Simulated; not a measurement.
# Hg4S4Cl4Ni4, r2SCAN: a self-consistent calculation at fixed positions

Program: an electronic-structure code (development build), plane waves with its own PAW datasets. The cell is a known structure type with other elements put in, then strained and with its atoms displaced. It was generated, and needn't be a real material.

## Input

Lengths are in Å, energies in eV and positions fractional. Keys for the starting density, mixing and convergence are left out.

```yaml
crystal:
  lattice:
    - [9.954199, 0.008832, -0.010753]
    - [0.00791, 8.894297, -0.008242]
    - [-0.004463, -0.003819, 4.143011]
  atoms:
    - { symbol: Hg, position: [0.247436, 0.700009, 0.532835] }
    - { symbol: Hg, position: [0.749235, 0.280027, 0.523251] }
    - { symbol: S, position: [0.003476, 0.712424, 0.484959] }
    - { symbol: S, position: [0.987836, 0.27458, 0.49275] }
    - { symbol: S, position: [0.519818, 0.279998, 0.493354] }
    - { symbol: S, position: [0.495695, 0.732936, 0.525745] }
    - { symbol: Hg, position: [0.512847, 0.505148, 0.509565] }
    - { symbol: Hg, position: [0.009208, 0.499322, 0.484056] }
    - { symbol: Cl, position: [0.249616, 0.047162, 0.02173] }
    - { symbol: Cl, position: [0.754993, 0.956152, 0.980206] }
    - { symbol: Cl, position: [0.246613, 0.48348, 0.976076] }
    - { symbol: Cl, position: [0.750831, 0.526314, 0.011465] }
    - { symbol: Ni, position: [0.084027, 0.304723, 0.004929] }
    - { symbol: Ni, position: [0.923753, 0.689667, 0.983323] }
    - { symbol: Ni, position: [0.58271, 0.702834, 0.998214] }
    - { symbol: Ni, position: [0.421582, 0.324026, 0.978877] }
kpoints:
  mp_grid: { grid: [2, 2, 4], shift: [0.5, 0.5, 0.5] }
magnetization:
  spin_polarized: false
scf:
  occupations: { method: methfessel_paxton, width: 0.2629 }
  lower_state_search: "off"
hamiltonian:
  pseudopotentials: { kind: paw }
  xc: r2scan
basis:
  ecutwfc: 500
```

## Result

- Free energy: -86643.9176 eV per cell, -5415.2448 eV per atom (its zero depends on the PAW datasets)
- Energy extrapolated to zero smearing: -86643.8980 eV per cell
- Valence electrons: 204
- k-points at the start of the run: 8
- Spin: not polarised

Electrons near each atom are the smooth valence density's integral over a sphere (radii in Å: Hg 1.40, S 1.32, Cl 1.28, Ni 1.38). The spheres may overlap, only waves up to 11 Å⁻¹ are summed, and the values aren't ionic charges.

| Atom | Electrons |
|---|---|
| Hg 1 | 18.62 |
| Hg 2 | 18.69 |
| S 3 | 6.42 |
| S 4 | 6.01 |
| S 5 | 6.06 |
| S 6 | 5.93 |
| Hg 7 | 19.50 |
| Hg 8 | 19.72 |
| Cl 9 | 6.09 |
| Cl 10 | 6.10 |
| Cl 11 | 6.37 |
| Cl 12 | 6.34 |
| Ni 13 | 17.53 |
| Ni 14 | 17.66 |
| Ni 15 | 17.59 |
| Ni 16 | 17.54 |

Long-wave Fourier components of the smooth valence density, as its integral over the cell times exp(-iG·r), in electrons:

| h k l | d, Å | Re | Im |
|---|---|---|---|
| 1 0 0 | 9.954 | 0.71 | 0.93 |
| 0 1 0 | 8.894 | -75.5 | 1.06 |
| 1 1 0 | 6.638 | 0.26 | 1.83 |
| 1 -1 0 | 6.627 | -0.33 | 3.71 |
| 2 0 0 | 4.977 | 29.4 | -6.74 |
| 0 2 0 | 4.447 | -38.0 | -2.18 |
| 2 1 0 | 4.347 | -38.3 | 4.80 |
| 2 -1 0 | 4.340 | -37.7 | 1.20 |
| 0 0 1 | 4.143 | 4.52 | 8.33 |
| 1 2 0 | 4.063 | 1.46 | -7.66 |
| 1 -2 0 | 4.058 | -2.66 | 1.26 |
| 1 0 -1 | 3.828 | -0.31 | 2.91 |
| 1 0 1 | 3.822 | 0.59 | -5.36 |
| 0 1 -1 | 3.758 | 18.6 | 3.65 |

This state isn't known to be the ground state.
